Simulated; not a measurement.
# Si4O12Na8, r2SCAN: a self-consistent calculation at fixed positions

Program: an electronic-structure code (development build), plane waves with its own PAW datasets. The cell is disordered. It was generated, and needn't be a real material.

## Input

Lengths are in Å, energies in eV and positions fractional. Keys for the starting density, mixing and convergence are left out.

```yaml
crystal:
  lattice:
    - [6.739982, -0.124127, 1.050957]
    - [1.500531, 6.734453, -1.407717]
    - [1.115173, 0.232049, 6.890145]
  atoms:
    - { symbol: Si, position: [0.185814, 0.110285, 0.983774] }
    - { symbol: Si, position: [0.081881, 0.241778, 0.316751] }
    - { symbol: Si, position: [0.619352, 0.198223, 0.931861] }
    - { symbol: Si, position: [0.822701, 0.075735, 0.368913] }
    - { symbol: O, position: [0.880018, 0.678753, 0.909556] }
    - { symbol: O, position: [0.838445, 0.202011, 0.128178] }
    - { symbol: O, position: [0.692031, 0.852129, 0.103861] }
    - { symbol: O, position: [0.914912, 0.947073, 0.070711] }
    - { symbol: O, position: [0.174, 0.496389, 0.563506] }
    - { symbol: O, position: [0.313656, 0.375994, 0.315418] }
    - { symbol: O, position: [0.405721, 0.321824, 0.67089] }
    - { symbol: O, position: [0.521557, 0.574062, 0.575767] }
    - { symbol: Na, position: [0.182634, 0.479486, 0.050898] }
    - { symbol: Na, position: [0.14892, 0.146113, 0.638143] }
    - { symbol: Na, position: [0.788552, 0.445735, 0.682067] }
    - { symbol: Na, position: [0.327852, 0.843849, 0.153079] }
    - { symbol: Na, position: [0.67184, 0.516283, 0.132975] }
    - { symbol: Na, position: [0.19843, 0.768982, 0.781001] }
    - { symbol: Na, position: [0.544686, 0.86593, 0.45935] }
    - { symbol: Na, position: [0.973207, 0.738149, 0.458935] }
    - { symbol: O, position: [0.549267, 0.219925, 0.272266] }
    - { symbol: O, position: [0.832064, 0.042449, 0.673137] }
    - { symbol: O, position: [0.721468, 0.860541, 0.850894] }
    - { symbol: O, position: [0.331342, 0.614278, 0.368864] }
kpoints:
  mp_grid: { grid: [3, 3, 3], shift: [0.5, 0.5, 0.5] }
magnetization:
  spin_polarized: false
scf:
  occupations: { method: gaussian, width: 0.0286 }
  lower_state_search: "off"
hamiltonian:
  pseudopotentials: { kind: paw }
  xc: r2scan
basis:
  ecutwfc: 500
```

## Result

- Free energy: -21247.0585 eV per cell, -885.2941 eV per atom (its zero depends on the PAW datasets)
- Energy extrapolated to zero smearing: -21247.0552 eV per cell
- Valence electrons: 160
- k-points at the start of the run: 14
- Spin: not polarised

Electrons near each atom are the smooth valence density's integral over a sphere (radii in Å: Si 1.40, O 0.95, Na 1.40). The spheres may overlap, only waves up to 11 Å⁻¹ are summed, and the values aren't ionic charges.

| Atom | Electrons |
|---|---|
| Si 1 | 3.40 |
| Si 2 | 3.78 |
| Si 3 | 3.06 |
| Si 4 | 3.56 |
| O 5 | 5.50 |
| O 6 | 5.58 |
| O 7 | 5.51 |
| O 8 | 5.54 |
| O 9 | 5.43 |
| O 10 | 5.53 |
| O 11 | 5.32 |
| O 12 | 5.40 |
| Na 13 | 8.41 |
| Na 14 | 8.53 |
| Na 15 | 8.46 |
| Na 16 | 8.45 |
| Na 17 | 8.51 |
| Na 18 | 8.53 |
| Na 19 | 8.42 |
| Na 20 | 8.47 |
| O 21 | 5.45 |
| O 22 | 5.60 |
| O 23 | 5.41 |
| O 24 | 5.51 |

Long-wave Fourier components of the smooth valence density, as the integral over the cell of the density times exp(-iG·r), in electrons:

| h k l | d, Å | Re | Im |
|---|---|---|---|
| 0 1 0 | 6.817 | -6.06 | 10.9 |
| 0 0 1 | 6.516 | -3.72 | -3.31 |
| 1 0 0 | 6.336 | 1.67 | 1.61 |
| 1 0 1 | 5.582 | 5.09 | 25.3 |
| 0 1 -1 | 5.245 | 8.81 | 3.55 |
| 1 1 0 | 5.237 | 4.20 | 13.1 |
| 1 1 1 | 4.370 | 2.52 | -3.36 |
| 0 1 1 | 4.312 | 5.82 | 3.49 |
| 1 -1 1 | 4.269 | 7.20 | 1.10 |
| 1 -1 0 | 4.211 | 8.97 | 11.1 |
| 1 0 -1 | 3.928 | 8.39 | -1.82 |
| 1 1 -1 | 3.844 | -2.39 | 1.79 |
| 0 2 0 | 3.409 | -1.60 | 10.0 |
| 1 0 2 | 3.402 | 12.4 | 0.82 |

This state isn't known to be the ground state.
